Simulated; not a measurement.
# ScB2Co3, r2SCAN: a self-consistent calculation at fixed positions

Program: an electronic-structure code (development build), plane waves with its own PAW datasets. The cell is a slab in vacuum. It was generated, and needn't be a real material.

## Input

Lengths are in Å, energies in eV and positions fractional. Keys for the starting density, mixing and convergence are left out.

```yaml
crystal:
  lattice:
    - [4.769447, 0.0, 0.0]
    - [-2.226072, 4.173196, 0.0]
    - [0.0, 0.0, 18.66029431]
  atoms:
    - { symbol: Sc, position: [0.000745, 0.006098, 0.54448736] }
    - { symbol: B, position: [0.313348, 0.611331, 0.53773703] }
    - { symbol: B, position: [0.670893, 0.304341, 0.53155908] }
    - { symbol: Co, position: [0.456799, 0.979344, 0.46278007], spin: 3.0 }
    - { symbol: Co, position: [0.507458, 0.492562, 0.46673994], spin: 3.0 }
    - { symbol: Co, position: [0.978962, 0.484585, 0.45551264], spin: 3.0 }
kpoints:
  mp_grid: { grid: [4, 4, 1], shift: [0.5, 0.5, 0.0] }
magnetization:
  spin_polarized: true
scf:
  occupations: { method: fermi_dirac }
hamiltonian:
  pseudopotentials: { kind: paw }
  xc: r2scan
efield:
  axis: 3
  dipole_correction: true
basis:
  ecutwfc: 500
```

## Result

- Free energy: -17843.0554 eV per cell, -2973.8426 eV per atom (its zero depends on the PAW datasets)
- Energy extrapolated to zero smearing: -17842.9908 eV per cell
- Valence electrons: 68
- k-points at the start of the run: 8
- Spin: collinear
- Total spin moment of the cell: about 1.3 μB

Electrons near each atom are the smooth valence density's integral over a sphere (radii in Å: Sc 1.40, B 1.15, Co 1.39). The spheres may overlap, only waves up to 11 Å⁻¹ are summed, and the values aren't ionic charges. The spin moments are the program's own, from other spheres that don't overlap.

| Atom | Electrons | Spin moment, μB |
|---|---|---|
| Sc 1 | 9.40 | -0.11 |
| B 2 | 2.83 | -0.02 |
| B 3 | 3.06 | -0.01 |
| Co 4 | 17.08 | 1.13 |
| Co 5 | 17.38 | -0.93 |
| Co 6 | 16.97 | 1.40 |

Long-wave Fourier components of the smooth valence density, as its integral over the cell times exp(-iG·r), in electrons:

| h k l | d, Å | Re | Im |
|---|---|---|---|
| 0 0 1 | 18.660 | -65.2 | -7.83 |
| 0 0 2 | 9.330 | 57.2 | 15.0 |
| 0 0 3 | 6.220 | -45.6 | -21.0 |
| 0 0 4 | 4.665 | 32.0 | 25.4 |
| 1 0 0 | 4.208 | -8.00 | -1.44 |
| 0 1 0 | 4.173 | -8.86 | -1.17 |
| 1 0 1 | 4.105 | 7.92 | 5.29 |
| 1 0 -1 | 4.105 | 8.17 | -2.52 |
| 1 -1 0 | 4.073 | -8.37 | -3.15 |
| 0 1 1 | 4.073 | 8.62 | 6.17 |
| 0 1 -1 | 4.073 | 8.45 | -3.94 |
| 1 -1 1 | 3.979 | 6.79 | 8.81 |
| 1 -1 -1 | 3.979 | 9.06 | -2.67 |
| 1 0 2 | 3.836 | -7.89 | -8.76 |

A later search on this cell and these settings reached a state 6.3 meV per atom lower, so the state above isn't the ground state.
